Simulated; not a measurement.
# Ni4Sb4Se4, r2SCAN: a self-consistent calculation at fixed positions

Program: an electronic-structure code (development build), plane waves with its own PAW datasets. The cell is a known structure type with other elements put in, then strained and with its atoms displaced. It was generated, and needn't be a real material.

## Input

Lengths are in Å, energies in eV and positions fractional. Keys for the starting density, mixing and convergence are left out.

```yaml
crystal:
  lattice:
    - [6.300226, 0.060726, 0.025835]
    - [0.060726, 6.129018, -0.097885]
    - [0.025835, -0.097885, 5.882773]
  atoms:
    - { symbol: Ni, position: [0.967046, 0.983505, 0.965443] }
    - { symbol: Ni, position: [0.54398, 0.023052, 0.488084] }
    - { symbol: Ni, position: [0.452828, 0.522555, 0.995999] }
    - { symbol: Ni, position: [0.021292, 0.465193, 0.527528] }
    - { symbol: Sb, position: [0.61303, 0.628504, 0.602027] }
    - { symbol: Sb, position: [0.866463, 0.350962, 0.134068] }
    - { symbol: Sb, position: [0.112014, 0.848968, 0.349058] }
    - { symbol: Sb, position: [0.369379, 0.127826, 0.876801] }
    - { symbol: Se, position: [0.366322, 0.382111, 0.37829] }
    - { symbol: Se, position: [0.105793, 0.628561, 0.89352] }
    - { symbol: Se, position: [0.890815, 0.148244, 0.594121] }
    - { symbol: Se, position: [0.625166, 0.876396, 0.074439] }
kpoints:
  mp_grid: { grid: [3, 3, 3], shift: [0.5, 0.0, 0.5] }
magnetization:
  spin_polarized: false
scf:
  occupations: { method: fermi_dirac, width: 0.0241 }
  lower_state_search: "off"
hamiltonian:
  pseudopotentials: { kind: paw }
  xc: r2scan
basis:
  ecutwfc: 500
```

## Result

- Free energy: -71292.1606 eV per cell, -5941.0134 eV per atom (its zero depends on the PAW datasets)
- Energy extrapolated to zero smearing: -71292.1519 eV per cell
- Valence electrons: 196
- k-points at the start of the run: 14
- Spin: not polarised

Electrons near each atom are the smooth valence density's integral over a sphere (radii in Å: Ni 1.38, Sb 1.40, Se 1.40). The spheres may overlap, only waves up to 11 Å⁻¹ are summed, and the values aren't ionic charges.

| Atom | Electrons |
|---|---|
| Ni 1 | 17.91 |
| Ni 2 | 17.65 |
| Ni 3 | 17.76 |
| Ni 4 | 18.03 |
| Sb 5 | 13.13 |
| Sb 6 | 13.08 |
| Sb 7 | 13.05 |
| Sb 8 | 13.14 |
| Se 9 | 15.21 |
| Se 10 | 15.21 |
| Se 11 | 15.33 |
| Se 12 | 15.22 |

Long-wave Fourier components of the smooth valence density, as the integral over the cell of the density times exp(-iG·r), in electrons:

| h k l | d, Å | Re | Im |
|---|---|---|---|
| 1 0 0 | 6.299 | 3.41 | 0.81 |
| 0 1 0 | 6.126 | -1.48 | -2.60 |
| 0 0 1 | 5.880 | 1.63 | 2.82 |
| 1 1 0 | 4.436 | 1.24 | 15.5 |
| 1 -1 0 | 4.349 | -1.42 | 20.9 |
| 1 0 1 | 4.318 | -1.56 | 2.31 |
| 0 1 -1 | 4.313 | 5.06 | 15.4 |
| 1 0 -1 | 4.279 | -0.78 | -9.26 |
| 0 1 1 | 4.174 | 4.00 | 17.0 |
| 1 1 -1 | 3.571 | 19.9 | 8.12 |
| 1 -1 1 | 3.547 | 22.8 | -1.36 |
| 1 1 1 | 3.512 | 25.8 | 2.09 |
| 1 -1 -1 | 3.448 | 25.8 | -2.76 |
| 2 0 0 | 3.150 | 54.6 | 2.59 |

This state isn't known to be the ground state. Spin polarisation was switched off, and a magnetic state may lie much lower.
